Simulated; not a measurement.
# PdSr2N3, LDA with spin-orbit coupling: a self-consistent calculation at fixed positions

Program: an electronic-structure code (development build), plane waves with its own PAW datasets. The cell is a known structure type with other elements put in, at an estimated volume. It was generated, and needn't be a real material.

## Input

Lengths are in Å, energies in eV and positions fractional. Keys for the starting density, mixing and convergence are left out.

```yaml
crystal:
  lattice:
    - [0.0, 3.964608, 0.0]
    - [3.518587, 0.0, 0.0]
    - [1.759293, 1.982304, -6.392335]
  atoms:
    - { symbol: Pd, position: [0.5, 0.0, 0.0], spin: 1, spin_axis: [0.25423, 0.28646, -0.92375] }
    - { symbol: Sr, position: [0.14752, 0.64752, 0.70496] }
    - { symbol: Sr, position: [0.85248, 0.35248, 0.29504] }
    - { symbol: "N", position: [0.34021, 0.84021, 0.31958] }
    - { symbol: "N", position: [0.65979, 0.15979, 0.68042] }
    - { symbol: "N", position: [0.0, 0.0, 0.0] }
kpoints:
  mp_grid: { grid: [5, 5, 3], shift: [0.5, 0.0, 0.0] }
magnetization:
  noncollinear: true
  spin_orbit: true
scf:
  occupations: { method: fermi_dirac }
hamiltonian:
  pseudopotentials: { kind: paw_fr }
  xc: lda
basis:
  ecutwfc: 420
```

## Result

- Free energy: -14858.6789 eV per cell, -2476.4465 eV per atom (its zero depends on the PAW datasets)
- Energy extrapolated to zero smearing: -14858.5830 eV per cell
- Valence electrons: 53
- k-points at the start of the run: 38
- Spin: spinor wavefunctions
- Total spin moment of the cell: about (0.8, 0.0, -0.3) μB

Electrons near each atom are the smooth valence density's integral over a sphere (radii in Å: Pd 1.40, Sr 1.40, N 1.02). The spheres may overlap, only waves up to 11 Å⁻¹ are summed, and the values aren't ionic charges. The spin moments are the program's own, under a smooth weight round each atom that overlaps its neighbours', so an atom can show some of a neighbour's spin and they needn't add up to the total.

| Atom | Electrons | Spin moment (x, y, z), μB |
|---|---|---|
| Pd 1 | 17.79 | 0.11, -0.01, -0.04 |
| Sr 2 | 8.24 | 0.01, 0.00, -0.01 |
| Sr 3 | 8.24 | 0.01, 0.00, -0.01 |
| N 4 | 4.65 | 0.18, -0.01, -0.07 |
| N 5 | 4.65 | 0.18, -0.01, -0.07 |
| N 6 | 4.80 | 0.22, -0.01, -0.09 |

Long-wave Fourier components of the smooth valence density, as its integral over the cell times exp(-iG·r), in electrons:

| h k l | d, Å | Re | Im |
|---|---|---|---|
| 0 0 1 | 6.392 | 12.2 | 0.00 |
| 1 0 0 | 3.787 | -6.57 | 0.00 |
| 1 0 1 | 3.787 | -6.57 | 0.00 |
| 0 1 0 | 3.393 | 13.7 | 0.00 |
| 0 1 1 | 3.393 | 13.7 | 0.00 |
| 0 0 2 | 3.196 | 2.52 | 0.00 |
| 1 0 2 | 2.903 | -9.73 | 0.00 |
| 1 0 -1 | 2.903 | -9.73 | 0.00 |
| 0 1 -1 | 2.713 | 15.1 | 0.00 |
| 0 1 2 | 2.713 | 15.1 | 0.00 |
| 1 1 1 | 2.632 | -21.1 | 0.00 |
| 1 -1 0 | 2.632 | -21.1 | 0.00 |
| 1 1 0 | 2.433 | -2.42 | 0.00 |
| 1 -1 1 | 2.433 | -2.42 | 0.00 |

This state isn't known to be the ground state.
